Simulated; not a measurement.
# Ba2Co2S4, r2SCAN +U: a self-consistent calculation at fixed positions

Program: an electronic-structure code (development build), plane waves with its own PAW datasets. The cell matches entry 2010018 of the Crystallography Open Database, at 1.019 times its volume per atom.

## Input

Lengths are in Å, energies in eV and positions fractional. Keys for the starting density, mixing and convergence are left out.

```yaml
crystal:
  lattice:
    - [4.60142166, 0.0, 0.0]
    - [0.0, 8.99254436, 0.0]
    - [-0.03451318, 0.0, 4.59827221]
  atoms:
    - { symbol: Ba, position: [0.75, 0.1976, 0.75] }
    - { symbol: Ba, position: [0.25, 0.8024, 0.25] }
    - { symbol: Co, position: [0.75, 0.5938, 0.75], spin: 3.0 }
    - { symbol: Co, position: [0.25, 0.4062, 0.25], spin: 3.0 }
    - { symbol: S, position: [0.75, 0.849, 0.75] }
    - { symbol: S, position: [0.25, 0.151, 0.25] }
    - { symbol: S, position: [0.75, 0.5, 0.25] }
    - { symbol: S, position: [0.25, 0.5, 0.75] }
kpoints:
  mp_grid: { grid: [4, 2, 4], shift: [0.0, 0.5, 0.0] }
magnetization:
  spin_polarized: true
scf:
  occupations: { method: gaussian, width: 0.018 }
  lower_state_search: full
hamiltonian:
  pseudopotentials: { kind: paw }
  xc: r2scan
  hubbard:
    projectors: all-electron-ortho-atomic
    sites: [{ species: Co, l: d, u_eff: 2.87 }]
basis:
  ecutwfc: 500
```

## Result

- Free energy: -25824.9223 eV per cell, -3228.1153 eV per atom (its zero depends on the PAW datasets)
- Energy extrapolated to zero smearing: -25824.9223 eV per cell
- Valence electrons: 78
- k-points at the start of the run: 16 (the crystal's symmetry wasn't imposed)
- Spin: collinear
- Total spin moment of the cell: about 0.0 μB

Electrons near each atom are the smooth valence density's integral over a sphere (radii in Å: Ba 1.40, Co 1.39, S 1.32). The spheres may overlap, only waves up to 11 Å⁻¹ are summed, and the values aren't ionic charges. The spin moments are the program's own, from other spheres that don't overlap.

| Atom | Electrons | Spin moment, μB |
|---|---|---|
| Ba 1 | 7.33 | 0.01 |
| Ba 2 | 7.33 | -0.01 |
| Co 3 | 16.32 | 2.53 |
| Co 4 | 16.31 | -2.53 |
| S 5 | 5.40 | 0.03 |
| S 6 | 5.40 | -0.03 |
| S 7 | 5.51 | 0.00 |
| S 8 | 5.51 | 0.00 |

Long-wave Fourier components of the smooth valence density, as the integral over the cell of the density times exp(-iG·r), in electrons:

| h k l | d, Å | Re | Im |
|---|---|---|---|
| 0 1 0 | 8.992 | -26.0 | 0.00 |
| 0 2 0 | 4.496 | 7.60 | 0.00 |
| 1 1 0 | 4.096 | -12.2 | 0.00 |
| 1 -1 0 | 4.096 | 12.2 | 0.00 |
| 0 1 1 | 4.094 | -12.2 | 0.00 |
| 0 1 -1 | 4.094 | 12.2 | 0.00 |
| 1 0 -1 | 3.265 | 33.7 | 0.00 |
| 1 0 1 | 3.240 | -33.5 | 0.00 |
| 1 2 0 | 3.216 | 22.8 | 0.00 |
| 1 -2 0 | 3.216 | -22.8 | 0.00 |
| 0 2 1 | 3.215 | 22.8 | 0.00 |
| 0 2 -1 | 3.215 | -22.8 | 0.00 |
| 1 1 -1 | 3.069 | -9.74 | 0.02 |
| 1 -1 -1 | 3.069 | -9.74 | -0.02 |

This state isn't known to be the ground state.
